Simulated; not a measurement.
# Sr4N2Br2, r2SCAN: a self-consistent calculation at fixed positions

Program: an electronic-structure code (development build), plane waves with its own PAW datasets. The cell is a crystal's, with a point defect. It was generated, and needn't be a real material.

## Input

Lengths are in Å, energies in eV and positions fractional. Keys for the starting density, mixing and convergence are left out.

```yaml
crystal:
  lattice:
    - [5.821216, 3.261961, -0.098833]
    - [-2.068186, 3.483285, 0.005028]
    - [-0.032239, -2.330052, 7.240845]
  atoms:
    - { symbol: Sr, position: [0.116295, 0.363501, 0.695744] }
    - { symbol: Sr, position: [0.61055, 0.867704, 0.690891] }
    - { symbol: Sr, position: [0.370172, 0.145094, 0.307579] }
    - { symbol: Sr, position: [0.886407, 0.642526, 0.307253] }
    - { symbol: "N", position: [0.257184, 0.753483, 0.498307] }
    - { symbol: Br, position: [0.749424, 0.248078, 0.499115] }
    - { symbol: Br, position: [0.002547, 0.99395, 0.0023] }
    - { symbol: "N", position: [0.501748, 0.535148, 0.016741] }
kpoints:
  mp_grid: { grid: [3, 5, 3], shift: [0.5, 0.5, 0.5] }
magnetization:
  spin_polarized: false
scf:
  occupations: { method: fermi_dirac, width: 0.1124 }
  lower_state_search: "off"
hamiltonian:
  pseudopotentials: { kind: paw }
  xc: r2scan
basis:
  ecutwfc: 500
```

## Result

- Free energy: -20580.3757 eV per cell, -2572.5470 eV per atom (its zero depends on the PAW datasets)
- Energy extrapolated to zero smearing: -20580.2920 eV per cell
- Valence electrons: 64
- k-points at the start of the run: 23
- Spin: not polarised

Electrons near each atom are the smooth valence density's integral over a sphere (radii in Å: Sr 1.40, N 1.02, Br 1.40). The spheres may overlap, only waves up to 11 Å⁻¹ are summed, and the values aren't ionic charges.

| Atom | Electrons |
|---|---|
| Sr 1 | 8.13 |
| Sr 2 | 8.20 |
| Sr 3 | 8.13 |
| Sr 4 | 8.20 |
| N 5 | 4.68 |
| Br 6 | 6.56 |
| Br 7 | 6.17 |
| N 8 | 4.35 |

Long-wave Fourier components of the smooth valence density, as the integral over the cell of the density times exp(-iG·r), in electrons:

| h k l | d, Å | Re | Im |
|---|---|---|---|
| 0 0 1 | 7.224 | -11.7 | -0.69 |
| 1 0 0 | 6.562 | 0.98 | -0.03 |
| 1 0 -1 | 5.362 | 1.12 | -0.20 |
| 1 0 1 | 4.473 | 0.23 | -0.12 |
| 0 1 0 | 3.901 | 0.25 | 1.15 |
| 0 1 -1 | 3.897 | -0.42 | 0.27 |
| 0 0 2 | 3.612 | -1.10 | -0.75 |
| 1 -1 0 | 3.465 | 0.72 | 0.79 |
| 1 0 -2 | 3.437 | -1.08 | -1.06 |
| 1 1 -1 | 3.389 | 4.59 | -0.11 |
| 1 -1 1 | 3.314 | -5.24 | -0.96 |
| 2 0 0 | 3.281 | 1.68 | 0.17 |
| 1 1 0 | 3.252 | -6.14 | -0.90 |
| 2 0 -1 | 3.213 | -5.49 | -1.19 |

This state isn't known to be the ground state.
